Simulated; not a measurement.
# Sr2Cu2O4, r2SCAN: a self-consistent calculation at fixed positions

Program: an electronic-structure code (development build), plane waves with its own PAW datasets. The cell matches entry 2002258 of the Crystallography Open Database, at 0.977 times its volume per atom.

## Input

Lengths are in Å, energies in eV and positions fractional. Keys for the starting density, mixing and convergence are left out.

```yaml
crystal:
  lattice:
    - [1.76841345, 8.09849033, 0.0]
    - [1.76841345, -8.09849033, 0.0]
    - [0.0, 0.0, -3.89001355]
  atoms:
    - { symbol: Sr, position: [0.3314, 0.6686, 0.75] }
    - { symbol: Sr, position: [0.6686, 0.3314, 0.25] }
    - { symbol: Cu, position: [0.061, 0.939, 0.75] }
    - { symbol: Cu, position: [0.939, 0.061, 0.25] }
    - { symbol: O, position: [0.945, 0.055, 0.75] }
    - { symbol: O, position: [0.055, 0.945, 0.25] }
    - { symbol: O, position: [0.178, 0.822, 0.75] }
    - { symbol: O, position: [0.822, 0.178, 0.25] }
kpoints:
  mp_grid: { grid: [5, 5, 5], shift: [0.0, 0.0, 0.0] }
magnetization:
  spin_polarized: true
scf:
  occupations: { method: fermi_dirac }
hamiltonian:
  pseudopotentials: { kind: paw }
  xc: r2scan
total_charge: -1
basis:
  ecutwfc: 500
```

## Result

- Free energy: -22640.9678 eV per cell, -2830.1210 eV per atom (its zero depends on the PAW datasets)
- Energy extrapolated to zero smearing: -22640.9417 eV per cell
- Valence electrons: 83
- k-points at the start of the run: 27
- Spin: collinear
- Total spin moment of the cell: about 0.7 μB

Electrons near each atom are the smooth valence density's integral over a sphere (radii in Å: Sr 1.40, Cu 1.40, O 0.95). The spheres may overlap, only waves up to 11 Å⁻¹ are summed, and the values aren't ionic charges. The spin moments are the program's own, from other spheres that don't overlap.

| Atom | Electrons | Spin moment, μB |
|---|---|---|
| Sr 1 | 8.20 | 0.00 |
| Sr 2 | 8.20 | 0.00 |
| Cu 3 | 19.49 | 0.23 |
| Cu 4 | 19.49 | 0.23 |
| O 5 | 5.78 | 0.09 |
| O 6 | 5.78 | 0.09 |
| O 7 | 5.73 | 0.03 |
| O 8 | 5.73 | 0.03 |

Long-wave Fourier components of the smooth valence density, as its integral over the cell times exp(-iG·r), in electrons:

| h k l | d, Å | Re | Im |
|---|---|---|---|
| 1 -1 0 | 8.098 | 18.9 | 0.00 |
| 2 -2 0 | 4.049 | -5.04 | 0.00 |
| 1 -1 1 | 3.506 | 13.5 | 0.00 |
| 1 -1 -1 | 3.506 | -13.5 | 0.00 |
| 0 1 0 | 3.455 | 36.8 | 0.00 |
| 1 0 0 | 3.455 | 36.8 | 0.00 |
| 1 -2 0 | 2.958 | 16.6 | 0.00 |
| 2 -1 0 | 2.958 | 16.6 | 0.00 |
| 2 -2 1 | 2.805 | 18.7 | 0.00 |
| 2 -2 -1 | 2.805 | -18.7 | 0.00 |
| 3 -3 0 | 2.700 | -6.74 | 0.00 |
| 0 1 1 | 2.583 | -21.4 | 0.00 |
| 0 1 -1 | 2.583 | 21.4 | 0.00 |
| 1 0 1 | 2.583 | 21.4 | 0.00 |

This state isn't known to be the ground state.
